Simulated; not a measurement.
# Ge2Cd2Cs, a composed functional: a self-consistent calculation at fixed positions

Program: an electronic-structure code (development build), plane waves with its own PAW datasets. The cell is a known structure type with other elements put in, then strained and with its atoms displaced. It was generated, and needn't be a real material.

## Input

Lengths are in Å, energies in eV and positions fractional. Keys for the starting density, mixing and convergence are left out.

```yaml
crystal:
  lattice:
    - [0.045805, 4.707238, -0.022282]
    - [4.82764, 0.045805, 0.007657]
    - [2.42736, 2.403766, -5.820213]
  atoms:
    - { symbol: Ge, position: [0.370508, 0.456129, 0.258705] }
    - { symbol: Ge, position: [0.636197, 0.592888, 0.7585] }
    - { symbol: Cd, position: [0.758149, 0.227497, 0.511778] }
    - { symbol: Cd, position: [0.280642, 0.763565, 0.473316] }
    - { symbol: Cs, position: [0.018496, 0.032645, 0.956846] }
kpoints:
  mp_grid: { grid: [4, 4, 3], shift: [0.0, 0.5, 0.0] }
magnetization:
  spin_polarized: false
scf:
  occupations: { method: fermi_dirac }
  lower_state_search: "off"
hamiltonian:
  pseudopotentials: { kind: paw }
  xc: { exchange: r2scan, correlation: pbesol }
basis:
  ecutwfc: 500
```

## Result

- Free energy: -30865.8266 eV per cell, -6173.1653 eV per atom (its zero depends on the PAW datasets)
- Energy extrapolated to zero smearing: -30865.7929 eV per cell
- Valence electrons: 77
- k-points at the start of the run: 24
- Spin: not polarised

Electrons near each atom are the smooth valence density's integral over a sphere (radii in Å: Ge 1.40, Cd 1.40, Cs 1.40). The spheres may overlap, only waves up to 11 Å⁻¹ are summed, and the values aren't ionic charges.

| Atom | Electrons |
|---|---|
| Ge 1 | 12.94 |
| Ge 2 | 12.81 |
| Cd 3 | 18.74 |
| Cd 4 | 18.81 |
| Cs 5 | 6.75 |

Long-wave Fourier components of the smooth valence density, as its integral over the cell times exp(-iG·r), in electrons:

| h k l | d, Å | Re | Im |
|---|---|---|---|
| 0 0 1 | 5.813 | -28.9 | 0.10 |
| 0 1 0 | 4.463 | -12.0 | 2.26 |
| 0 1 1 | 4.453 | -3.98 | 2.38 |
| 1 0 1 | 4.377 | -13.6 | 2.20 |
| 1 0 0 | 4.348 | -12.7 | 0.01 |
| 1 1 1 | 3.403 | -6.08 | -3.31 |
| 1 -1 0 | 3.338 | -6.16 | 7.11 |
| 0 1 -1 | 3.027 | 4.52 | -2.08 |
| 0 1 2 | 3.017 | 16.5 | -4.03 |
| 1 0 2 | 3.006 | 20.3 | -0.57 |
| 1 0 -1 | 2.978 | 22.1 | -1.49 |
| 1 1 2 | 2.942 | 23.7 | 2.24 |
| 1 1 0 | 2.931 | 34.3 | -4.32 |
| 0 0 2 | 2.906 | 8.85 | 5.85 |

This state isn't known to be the ground state.
